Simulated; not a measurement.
# P2ZrH2O6, PBE: a self-consistent calculation at fixed positions

Program: an electronic-structure code (development build), plane waves with its own PAW datasets. The cell matches entry 1529538 of the Crystallography Open Database, at 1.025 times its volume per atom.

## Input

Lengths are in Å, energies in eV and positions fractional. Keys for the starting density, mixing and convergence are left out.

```yaml
crystal:
  lattice:
    - [5.462413, 0.0, 0.0]
    - [-2.731206, 4.730593, 0.0]
    - [0.0, 0.0, 5.624733]
  atoms:
    - { symbol: P, position: [0.3333, 0.6667, 0.298] }
    - { symbol: P, position: [0.6667, 0.3333, 0.702] }
    - { symbol: Zr, position: [0.0, 0.0, 0.0] }
    - { symbol: H, position: [0.3333, 0.6667, 0.554] }
    - { symbol: H, position: [0.6667, 0.3333, 0.446] }
    - { symbol: O, position: [0.18, 0.82, 0.214] }
    - { symbol: O, position: [0.18, 0.36, 0.214] }
    - { symbol: O, position: [0.64, 0.82, 0.214] }
    - { symbol: O, position: [0.82, 0.18, 0.786] }
    - { symbol: O, position: [0.82, 0.64, 0.786] }
    - { symbol: O, position: [0.36, 0.18, 0.786] }
kpoints:
  mp_grid: { grid: [4, 4, 3], shift: [0.0, 0.0, 0.5] }
magnetization:
  spin_polarized: false
scf:
  occupations: { method: fermi_dirac }
  lower_state_search: "off"
hamiltonian:
  pseudopotentials: { kind: paw }
  xc: pbe
basis:
  ecutwfc: 420
```

## Result

- Free energy: -9140.0890 eV per cell, -830.9172 eV per atom (its zero depends on the PAW datasets)
- Energy extrapolated to zero smearing: -9140.0890 eV per cell
- Valence electrons: 60
- k-points at the start of the run: 17
- Spin: not polarised

Electrons near each atom are the smooth valence density's integral over a sphere (radii in Å: P 1.39, Zr 1.40, H 0.66, O 0.95). The spheres may overlap, only waves up to 11 Å⁻¹ are summed, and the values aren't ionic charges.

| Atom | Electrons |
|---|---|
| P 1 | 8.79 |
| P 2 | 8.79 |
| Zr 3 | 10.22 |
| H 4 | 0.74 |
| H 5 | 0.74 |
| O 6 | 5.93 |
| O 7 | 5.93 |
| O 8 | 5.93 |
| O 9 | 5.93 |
| O 10 | 5.93 |
| O 11 | 5.93 |

Long-wave Fourier components of the smooth valence density, as the integral over the cell of the density times exp(-iG·r), in electrons:

| h k l | d, Å | Re | Im |
|---|---|---|---|
| 0 0 1 | 5.625 | 13.0 | 0.00 |
| 0 1 0 | 4.731 | 6.92 | 0.00 |
| 1 0 0 | 4.731 | 6.92 | 0.00 |
| 1 -1 0 | 4.731 | 6.91 | 0.00 |
| 1 0 1 | 3.620 | -4.51 | 0.00 |
| 1 0 -1 | 3.620 | 22.0 | 0.00 |
| 0 1 1 | 3.620 | 22.0 | 0.00 |
| 0 1 -1 | 3.620 | -4.51 | 0.00 |
| 1 -1 1 | 3.620 | 22.0 | 0.00 |
| 1 -1 -1 | 3.620 | -4.50 | 0.00 |
| 0 0 2 | 2.812 | -18.9 | 0.00 |
| 1 1 0 | 2.731 | 0.92 | 0.00 |
| 1 -2 0 | 2.731 | 0.92 | 0.00 |
| 2 -1 0 | 2.731 | 0.92 | 0.00 |

This state isn't known to be the ground state.
